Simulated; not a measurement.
# KAg2PS4, a composed functional: a self-consistent calculation at fixed positions

Program: an electronic-structure code (development build), plane waves with its own PAW datasets. The cell is a slab in vacuum. It was generated, and needn't be a real material.

## Input

Lengths are in Å, energies in eV and positions fractional. Keys for the starting density, mixing and convergence are left out.

```yaml
crystal:
  lattice:
    - [6.284159, 0.0, 0.0]
    - [-2.680686, 5.707758, 0.0]
    - [0.0, 0.0, 21.25047507]
  atoms:
    - { symbol: K, position: [0.347219, 0.647396, 0.46158797] }
    - { symbol: Ag, position: [0.998516, 0.982649, 0.52711074] }
    - { symbol: Ag, position: [0.680594, 0.282339, 0.39999106] }
    - { symbol: P, position: [0.685173, 0.380182, 0.58853038] }
    - { symbol: S, position: [0.253843, 0.125896, 0.42152118] }
    - { symbol: S, position: [0.846879, 0.544046, 0.51670843] }
    - { symbol: S, position: [0.644421, 0.976588, 0.57729469] }
    - { symbol: S, position: [0.312621, 0.315455, 0.60000894] }
kpoints:
  mp_grid: { grid: [3, 3, 1], shift: [0.0, 0.0, 0.0] }
magnetization:
  spin_polarized: false
scf:
  occupations: { method: methfessel_paxton, width: 0.0172 }
  lower_state_search: "off"
hamiltonian:
  pseudopotentials: { kind: paw }
  xc:
    exchange: { pbe: { weight: 1.0, kappa: 1.048, mu: 0.1123 } }
    correlation: lda
efield:
  axis: 3
  dipole_correction: true
basis:
  ecutwfc: 420
```

## Result

- Free energy: -20986.7280 eV per cell, -2623.3410 eV per atom (its zero depends on the PAW datasets)
- Energy extrapolated to zero smearing: -20986.7280 eV per cell
- Valence electrons: 76
- k-points at the start of the run: 5
- Spin: not polarised

Electrons near each atom are the smooth valence density's integral over a sphere (radii in Å: K 1.40, Ag 1.40, P 1.39, S 1.32). The spheres may overlap, only waves up to 11 Å⁻¹ are summed, and the values aren't ionic charges.

| Atom | Electrons |
|---|---|
| K 1 | 7.82 |
| Ag 2 | 17.98 |
| Ag 3 | 17.86 |
| P 4 | 4.85 |
| S 5 | 5.14 |
| S 6 | 5.63 |
| S 7 | 5.11 |
| S 8 | 5.14 |

Long-wave Fourier components of the smooth valence density, as its integral over the cell times exp(-iG·r), in electrons:

| h k l | d, Å | Re | Im |
|---|---|---|---|
| 0 0 1 | 21.250 | -67.6 | -3.28 |
| 0 0 2 | 10.625 | 45.9 | 4.60 |
| 0 0 3 | 7.083 | -19.7 | -2.78 |
| 0 1 0 | 5.708 | 8.05 | -17.1 |
| 1 0 0 | 5.688 | 1.74 | 10.8 |
| 0 1 1 | 5.512 | -15.1 | 15.9 |
| 0 1 -1 | 5.512 | -1.52 | 9.13 |
| 1 0 1 | 5.495 | -0.17 | -3.49 |
| 1 0 -1 | 5.495 | -7.62 | -13.7 |
| 1 -1 0 | 5.314 | 3.97 | -11.6 |
| 0 0 4 | 5.313 | -1.54 | -2.06 |
| 1 -1 1 | 5.155 | -10.7 | 19.6 |
| 1 -1 -1 | 5.155 | -0.09 | -0.84 |
| 0 1 2 | 5.028 | 19.5 | -7.43 |

This state isn't known to be the ground state.
